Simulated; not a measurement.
# Cu2Al2Br8, LDA: a self-consistent calculation at fixed positions

Program: an electronic-structure code (development build), plane waves with its own PAW datasets. The cell is strained, with displaced atoms. It was generated, and needn't be a real material.

## Input

Lengths are in Å, energies in eV and positions fractional. Keys for the starting density, mixing and convergence are left out.

```yaml
crystal:
  lattice:
    - [5.932049, 0.015098, 0.000142]
    - [0.015098, 5.880163, 0.092459]
    - [0.000262, 0.171052, 10.742764]
  atoms:
    - { symbol: Cu, position: [0.479163, 0.513938, 0.48063] }
    - { symbol: Cu, position: [0.521461, 0.517596, 0.006162] }
    - { symbol: Al, position: [0.522203, 0.008517, 0.246065] }
    - { symbol: Al, position: [0.974762, 0.502157, 0.738477] }
    - { symbol: Br, position: [0.763953, 0.213143, 0.367937] }
    - { symbol: Br, position: [0.259084, 0.262291, 0.631709] }
    - { symbol: Br, position: [0.252031, 0.763597, 0.363597] }
    - { symbol: Br, position: [0.77538, 0.763843, 0.607974] }
    - { symbol: Br, position: [0.741451, 0.764015, 0.147377] }
    - { symbol: Br, position: [0.225465, 0.716186, 0.867462] }
    - { symbol: Br, position: [0.253834, 0.203943, 0.140741] }
    - { symbol: Br, position: [0.775249, 0.241189, 0.864121] }
kpoints:
  mp_grid: { grid: [3, 3, 2], shift: [0.5, 0.0, 0.5] }
magnetization:
  spin_polarized: false
scf:
  occupations: { method: gaussian, width: 0.021 }
  lower_state_search: "off"
hamiltonian:
  pseudopotentials: { kind: paw }
  xc: lda
basis:
  ecutwfc: 420
```

## Result

- Free energy: -35696.0732 eV per cell, -2974.6728 eV per atom (its zero depends on the PAW datasets)
- Energy extrapolated to zero smearing: -35696.0732 eV per cell
- Valence electrons: 100
- k-points at the start of the run: 9
- Spin: not polarised

Electrons near each atom are the smooth valence density's integral over a sphere (radii in Å: Cu 1.40, Al 1.40, Br 1.40). The spheres may overlap, only waves up to 11 Å⁻¹ are summed, and the values aren't ionic charges.

| Atom | Electrons |
|---|---|
| Cu 1 | 18.33 |
| Cu 2 | 18.17 |
| Al 3 | 2.50 |
| Al 4 | 2.14 |
| Br 5 | 6.08 |
| Br 6 | 6.06 |
| Br 7 | 6.12 |
| Br 8 | 6.06 |
| Br 9 | 6.16 |
| Br 10 | 6.07 |
| Br 11 | 6.10 |
| Br 12 | 6.06 |

Long-wave Fourier components of the smooth valence density, as the integral over the cell of the density times exp(-iG·r), in electrons:

| h k l | d, Å | Re | Im |
|---|---|---|---|
| 0 0 1 | 10.739 | -1.47 | -4.32 |
| 1 0 0 | 5.932 | -32.5 | 0.32 |
| 0 1 0 | 5.878 | -31.8 | 3.63 |
| 0 0 2 | 5.369 | 26.3 | 2.87 |
| 0 1 1 | 5.226 | 0.93 | -3.88 |
| 1 0 -1 | 5.193 | -0.46 | -3.65 |
| 1 0 1 | 5.192 | 0.26 | 11.0 |
| 0 1 -1 | 5.089 | -1.75 | 3.43 |
| 1 1 0 | 4.186 | 30.1 | -1.22 |
| 1 -1 0 | 4.165 | 30.3 | 4.35 |
| 0 1 2 | 4.028 | -32.1 | 0.56 |
| 1 0 -2 | 3.981 | -31.6 | 1.89 |
| 1 0 2 | 3.981 | -30.7 | -0.41 |
| 1 1 1 | 3.930 | -1.79 | -7.61 |

This state isn't known to be the ground state.
